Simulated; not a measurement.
# Si2MnRu2, PBE with spin-orbit coupling: a self-consistent calculation at fixed positions

Program: an electronic-structure code (development build), plane waves with its own PAW datasets. The cell is a known structure type with other elements put in, then strained and with its atoms displaced. It was generated, and needn't be a real material.

## Input

Lengths are in Å, energies in eV and positions fractional. Keys for the starting density, mixing and convergence are left out.

```yaml
crystal:
  lattice:
    - [0.002173, 3.981017, -0.003588]
    - [3.971702, 0.002173, 0.004683]
    - [1.981456, 1.995794, -4.650094]
  atoms:
    - { symbol: Si, position: [0.375646, 0.383538, 0.206452] }
    - { symbol: Si, position: [0.638856, 0.641291, 0.724373] }
    - { symbol: Mn, position: [0.996587, 0.067969, 0.94195] }
    - { symbol: Ru, position: [0.750237, 0.280826, 0.513379] }
    - { symbol: Ru, position: [0.253952, 0.758993, 0.519174] }
kpoints:
  mp_grid: { grid: [5, 5, 4], shift: [0.5, 0.0, 0.5] }
magnetization:
  noncollinear: true
  spin_orbit: true
scf:
  occupations: { method: fermi_dirac, width: 0.0507 }
hamiltonian:
  pseudopotentials: { kind: paw_fr }
  xc: pbe
basis:
  ecutwfc: 420
```

## Result

- Free energy: -16929.2407 eV per cell, -3385.8481 eV per atom (its zero depends on the PAW datasets)
- Energy extrapolated to zero smearing: -16929.1988 eV per cell
- Valence electrons: 55
- k-points at the start of the run: 50
- Spin: spinor wavefunctions, with every site's spin moment under 0.01 μB

Electrons near each atom are the smooth valence density's integral over a sphere (radii in Å: Si 1.40, Mn 1.40, Ru 1.40). The spheres may overlap, only waves up to 11 Å⁻¹ are summed, and the values aren't ionic charges.

| Atom | Electrons |
|---|---|
| Si 1 | 3.81 |
| Si 2 | 4.92 |
| Mn 3 | 14.09 |
| Ru 4 | 15.65 |
| Ru 5 | 15.64 |

Long-wave Fourier components of the smooth valence density, as its integral over the cell times exp(-iG·r), in electrons:

| h k l | d, Å | Re | Im |
|---|---|---|---|
| 0 0 1 | 4.651 | -13.5 | 7.26 |
| 1 0 1 | 3.662 | 8.73 | 3.80 |
| 1 0 0 | 3.658 | 8.94 | 0.40 |
| 0 1 0 | 3.656 | 6.58 | -4.38 |
| 0 1 1 | 3.650 | 10.0 | -1.38 |
| 1 1 1 | 2.813 | -5.93 | 4.17 |
| 1 -1 0 | 2.810 | -7.27 | 2.35 |
| 1 0 2 | 2.448 | 6.41 | 6.57 |
| 0 1 -1 | 2.447 | 8.31 | -6.60 |
| 1 0 -1 | 2.444 | 9.03 | -3.21 |
| 0 1 2 | 2.441 | 8.67 | 3.09 |
| 1 -1 1 | 2.408 | 21.2 | 6.64 |
| 1 1 0 | 2.408 | 23.0 | -5.65 |
| 1 1 2 | 2.407 | 22.7 | -2.23 |

A later search on this cell and these settings reached a state 360 meV per atom lower, so the state above isn't the ground state.
